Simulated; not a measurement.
# ReO6Sr2Zn, a composed functional +U: a self-consistent calculation at fixed positions

Program: an electronic-structure code (development build), plane waves with its own PAW datasets. The cell is a slab in vacuum. It was generated, and needn't be a real material.

## Input

Lengths are in Å, energies in eV and positions fractional. Keys for the starting density, mixing and convergence are left out.

```yaml
crystal:
  lattice:
    - [5.507524, 0.0, 0.0]
    - [-0.049838, 5.656525, 0.0]
    - [0.0, 0.0, 19.26682108]
  atoms:
    - { symbol: Re, position: [0.879455, 0.914313, 0.55746328] }
    - { symbol: O, position: [0.350726, 0.386879, 0.44117294] }
    - { symbol: O, position: [0.854063, 0.910271, 0.45127631] }
    - { symbol: O, position: [0.600206, 0.661371, 0.55830639] }
    - { symbol: O, position: [0.660737, 0.215154, 0.54631527] }
    - { symbol: O, position: [0.180994, 0.079216, 0.5515582] }
    - { symbol: O, position: [0.09448, 0.586285, 0.55882707] }
    - { symbol: Sr, position: [0.872153, 0.364533, 0.44768177] }
    - { symbol: Sr, position: [0.408512, 0.898074, 0.45374642] }
    - { symbol: Zn, position: [0.378527, 0.395315, 0.54182169] }
kpoints:
  mp_grid: { grid: [3, 3, 1], shift: [0.5, 0.5, 0.0] }
magnetization:
  spin_polarized: true
scf:
  occupations: { method: methfessel_paxton, width: 0.0228 }
hamiltonian:
  pseudopotentials: { kind: paw }
  xc:
    exchange: { pbe: { weight: 1.0, kappa: 1.203, mu: 0.2732 } }
    correlation: lyp
  hubbard:
    projectors: all-electron-ortho-atomic
    sites: [{ species: Re, l: d, u_eff: 1.46 }]
efield:
  axis: 3
  dipole_correction: true
  amplitude: -0.249
basis:
  ecutwfc: 420
```

## Result

- Free energy: -24898.3208 eV per cell, -2489.8321 eV per atom (its zero depends on the PAW datasets)
- Energy extrapolated to zero smearing: -24898.3208 eV per cell
- Valence electrons: 83
- k-points at the start of the run: 5
- Spin: collinear
- Total spin moment of the cell: about 1.0 μB

Electrons near each atom are the smooth valence density's integral over a sphere (radii in Å: Re 1.40, O 0.95, Sr 1.40, Zn 1.40). The spheres may overlap, only waves up to 11 Å⁻¹ are summed, and the values aren't ionic charges. The spin moments are the program's own, from other spheres that don't overlap.

| Atom | Electrons | Spin moment, μB |
|---|---|---|
| Re 1 | 13.49 | 0.39 |
| O 2 | 5.59 | 0.01 |
| O 3 | 5.62 | 0.02 |
| O 4 | 5.59 | -0.07 |
| O 5 | 5.67 | 0.10 |
| O 6 | 5.67 | -0.03 |
| O 7 | 5.57 | 0.17 |
| Sr 8 | 8.04 | 0.00 |
| Sr 9 | 8.03 | 0.00 |
| Zn 10 | 12.15 | 0.00 |

Eigenvalues of the Hubbard occupation matrices (spin up; spin down):

- Re 1 5d: 0.40 0.44 0.47 0.48 0.98; 0.37 0.39 0.42 0.44 0.45

Long-wave Fourier components of the smooth valence density, as its integral over the cell times exp(-iG·r), in electrons:

| h k l | d, Å | Re | Im |
|---|---|---|---|
| 0 0 1 | 19.267 | -77.6 | 6.46 |
| 0 0 2 | 9.633 | 62.6 | -11.9 |
| 0 0 3 | 6.422 | -41.4 | 15.6 |
| 0 1 0 | 5.657 | 1.66 | -2.69 |
| 1 0 0 | 5.507 | -0.50 | 1.88 |
| 0 1 1 | 5.428 | -3.41 | 3.30 |
| 0 1 -1 | 5.428 | 0.28 | 2.24 |
| 1 0 1 | 5.295 | 0.16 | -0.30 |
| 1 0 -1 | 5.295 | 1.35 | -2.95 |
| 0 1 2 | 4.878 | 4.29 | -3.66 |
| 0 1 -2 | 4.878 | -1.69 | -2.24 |
| 0 0 4 | 4.817 | 18.1 | -17.1 |
| 1 0 2 | 4.781 | -0.56 | -1.25 |
| 1 0 -2 | 4.781 | -2.29 | 3.10 |

This state isn't known to be the ground state.
